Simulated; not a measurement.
# BCH2, PBE: a self-consistent calculation at fixed positions

Program: an electronic-structure code (development build), plane waves with its own PAW datasets. The system is an isolated atom, molecule or cluster in a periodic box.

## Input

Lengths are in Å, energies in eV and positions fractional. Keys for the starting density, mixing and convergence are left out.

```yaml
crystal:
  lattice:
    - [9.11308, 0.0, 0.0]
    - [0.0, 9.684881, 0.0]
    - [0.0, 0.0, 9.834453]
  atoms:
    - { symbol: B, position: [0.494143702, 0.553695539, 0.527722599], spin: 0.0 }
    - { symbol: C, position: [0.582608998, 0.485681223, 0.432808142], spin: 1.0 }
    - { symbol: H, position: [0.417391002, 0.61657884, 0.595905052], spin: 0.0 }
    - { symbol: H, position: [0.55143172, 0.38342116, 0.404094948], spin: 0.0 }
kpoints:
  mp_grid: { grid: [1, 1, 1], shift: [0.0, 0.0, 0.0] }
magnetization:
  spin_polarized: true
scf:
  occupations: { method: gaussian, width: 0.0696 }
hamiltonian:
  pseudopotentials: { kind: paw }
  xc: pbe
basis:
  ecutwfc: 420
```

## Result

- Free energy: -433.9369 eV per cell, -108.4842 eV per atom (its zero depends on the PAW datasets)
- Energy extrapolated to zero smearing: -433.9369 eV per cell
- Valence electrons: 9
- k-points at the start of the run: 1
- Spin: collinear
- Total spin moment of the cell: about 1.0 μB

Electrons near each atom are the smooth valence density's integral over a sphere (radii in Å: B 1.15, C 1.06, H 0.66). The spheres may overlap, only waves up to 11 Å⁻¹ are summed, and the values aren't ionic charges. The spin moments are the program's own, from other spheres that don't overlap.

| Atom | Electrons | Spin moment, μB |
|---|---|---|
| B 1 | 3.27 | 0.04 |
| C 2 | 4.01 | 0.11 |
| H 3 | 0.81 | -0.01 |
| H 4 | 0.86 | -0.01 |

Long-wave Fourier components of the smooth valence density, as its integral over the cell times exp(-iG·r), in electrons:

| h k l | d, Å | Re | Im |
|---|---|---|---|
| 0 0 1 | 9.835 | -7.75 | -1.18 |
| 0 1 0 | 9.685 | -7.84 | 0.58 |
| 1 0 0 | 9.113 | -7.65 | 1.72 |
| 0 1 1 | 6.901 | 5.88 | 0.62 |
| 0 1 -1 | 6.901 | 7.67 | -1.69 |
| 1 0 1 | 6.684 | 7.87 | -0.56 |
| 1 0 -1 | 6.684 | 5.37 | -2.38 |
| 1 1 0 | 6.637 | 7.29 | -2.17 |
| 1 -1 0 | 6.637 | 6.03 | -1.15 |
| 1 1 1 | 5.501 | -6.59 | 1.02 |
| 1 1 -1 | 5.501 | -6.00 | 2.76 |
| 1 -1 1 | 5.501 | -7.13 | 0.03 |
| 1 -1 -1 | 5.501 | -3.41 | 1.86 |
| 0 0 2 | 4.917 | 4.81 | 1.77 |

This state isn't known to be the ground state.
